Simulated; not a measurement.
# S2KRh2, a composed functional: a self-consistent calculation at fixed positions

Program: an electronic-structure code (development build), plane waves with its own PAW datasets. The cell is a known structure type with other elements put in, at an estimated volume. It was generated, and needn't be a real material.

## Input

Lengths are in Å, energies in eV and positions fractional. Keys for the starting density, mixing and convergence are left out.

```yaml
crystal:
  lattice:
    - [0.0, 3.818666, 0.0]
    - [3.818666, 0.0, 0.0]
    - [1.909333, 1.909333, -6.461311]
  atoms:
    - { symbol: S, position: [0.36, 0.36, 0.28] }
    - { symbol: S, position: [0.64, 0.64, 0.72] }
    - { symbol: K, position: [0.0, 0.0, 0.0] }
    - { symbol: Rh, position: [0.75, 0.25, 0.5] }
    - { symbol: Rh, position: [0.25, 0.75, 0.5] }
kpoints:
  mp_grid: { grid: [3, 3, 2], shift: [0, 0, 0] }
magnetization:
  spin_polarized: false
scf:
  occupations: { method: fermi_dirac, width: 0.0675 }
hamiltonian:
  pseudopotentials: { kind: paw }
  xc:
    exchange: hjs_pbesol
    correlation: pbesol
    exx: { coeff: 0.236, omega: 0.165 }
basis:
  ecutwfc: 420
```

## Result

The hybrid ran on the mesh above. Its free energy and density were then corrected to a 5×5×3 mesh, by adding the change that a PBEsol run showed between the two meshes.

- Free energy: -16020.2788 eV per cell, -3204.0558 eV per atom (its zero depends on the PAW datasets)
- Valence electrons: 55
- k-points at the start of the run: 8
- Spin: not polarised

Electrons near each atom are the smooth valence density's integral over a sphere (radii in Å: S 1.32, K 1.40, Rh 1.40). The spheres may overlap, only waves up to 11 Å⁻¹ are summed, and the values aren't ionic charges.

| Atom | Electrons |
|---|---|
| S 1 | 5.52 |
| S 2 | 5.52 |
| K 3 | 7.85 |
| Rh 4 | 16.54 |
| Rh 5 | 16.54 |

Long-wave Fourier components of the smooth valence density, as its integral over the cell times exp(-iG·r), in electrons:

| h k l | d, Å | Re | Im |
|---|---|---|---|
| 0 0 1 | 6.461 | -24.7 | 0.00 |
| 0 1 0 | 3.662 | 1.51 | 0.00 |
| 0 1 1 | 3.662 | 1.51 | 0.00 |
| 1 0 0 | 3.662 | 1.51 | 0.00 |
| 1 0 1 | 3.662 | 1.51 | 0.00 |
| 0 0 2 | 3.231 | 22.6 | 0.00 |
| 0 1 2 | 2.857 | 8.80 | 0.00 |
| 0 1 -1 | 2.857 | 8.80 | 0.00 |
| 1 0 2 | 2.857 | 8.80 | 0.00 |
| 1 0 -1 | 2.857 | 8.80 | 0.00 |
| 1 1 1 | 2.700 | -10.7 | 0.00 |
| 1 -1 0 | 2.700 | -10.7 | 0.00 |
| 1 1 0 | 2.491 | 21.4 | 0.00 |
| 1 1 2 | 2.491 | 21.4 | 0.00 |

This state isn't known to be the ground state.
